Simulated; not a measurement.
# CdPt3N, r2SCAN: a self-consistent calculation at fixed positions

Program: an electronic-structure code (development build), plane waves with its own PAW datasets. The cell is a known structure type with other elements put in, then strained and with its atoms displaced. It was generated, and needn't be a real material.

## Input

Lengths are in Å, energies in eV and positions fractional. Keys for the starting density, mixing and convergence are left out.

```yaml
crystal:
  lattice:
    - [4.058372, 0.025137, -0.009065]
    - [0.025137, 4.046551, -0.019366]
    - [-0.009065, -0.019366, 4.063345]
  atoms:
    - { symbol: Cd, position: [0.007164, 0.989555, 0.99643] }
    - { symbol: Pt, position: [0.988566, 0.493722, 0.512211] }
    - { symbol: Pt, position: [0.508743, 0.032319, 0.519921] }
    - { symbol: Pt, position: [0.528699, 0.535309, 0.962119] }
    - { symbol: "N", position: [0.495601, 0.508794, 0.516964] }
kpoints:
  mp_grid: { grid: [5, 5, 5], shift: [0.5, 0.5, 0.5] }
magnetization:
  spin_polarized: false
scf:
  occupations: { method: fermi_dirac, width: 0.022 }
  lower_state_search: "off"
hamiltonian:
  pseudopotentials: { kind: paw }
  xc: r2scan
basis:
  ecutwfc: 500
```

## Result

- Free energy: -46260.3081 eV per cell, -9252.0616 eV per atom (its zero depends on the PAW datasets)
- Energy extrapolated to zero smearing: -46260.3059 eV per cell
- Valence electrons: 79
- k-points at the start of the run: 63
- Spin: not polarised

Electrons near each atom are the smooth valence density's integral over a sphere (radii in Å: Cd 1.40, Pt 1.40, N 1.02). The spheres may overlap, only waves up to 11 Å⁻¹ are summed, and the values aren't ionic charges.

| Atom | Electrons |
|---|---|
| Cd 1 | 18.94 |
| Pt 2 | 17.45 |
| Pt 3 | 17.48 |
| Pt 4 | 17.62 |
| N 5 | 5.45 |

Long-wave Fourier components of the smooth valence density, as its integral over the cell times exp(-iG·r), in electrons:

| h k l | d, Å | Re | Im |
|---|---|---|---|
| 0 0 1 | 4.063 | -1.79 | 6.70 |
| 1 0 0 | 4.058 | -1.34 | 3.32 |
| 0 1 0 | 4.046 | -1.49 | 0.97 |
| 1 1 0 | 2.883 | 5.23 | -2.39 |
| 0 1 -1 | 2.881 | 6.72 | 7.46 |
| 1 0 -1 | 2.878 | 6.62 | 3.02 |
| 1 0 1 | 2.865 | 5.50 | -2.95 |
| 0 1 1 | 2.853 | 6.13 | 3.47 |
| 1 -1 0 | 2.848 | 5.66 | -2.61 |
| 1 1 -1 | 2.362 | 31.5 | -4.77 |
| 1 1 1 | 2.341 | 32.3 | -3.30 |
| 1 -1 1 | 2.336 | 32.5 | 1.21 |
| 1 -1 -1 | 2.328 | 32.2 | -0.46 |
| 0 0 2 | 2.032 | 30.3 | 0.47 |

This state isn't known to be the ground state.
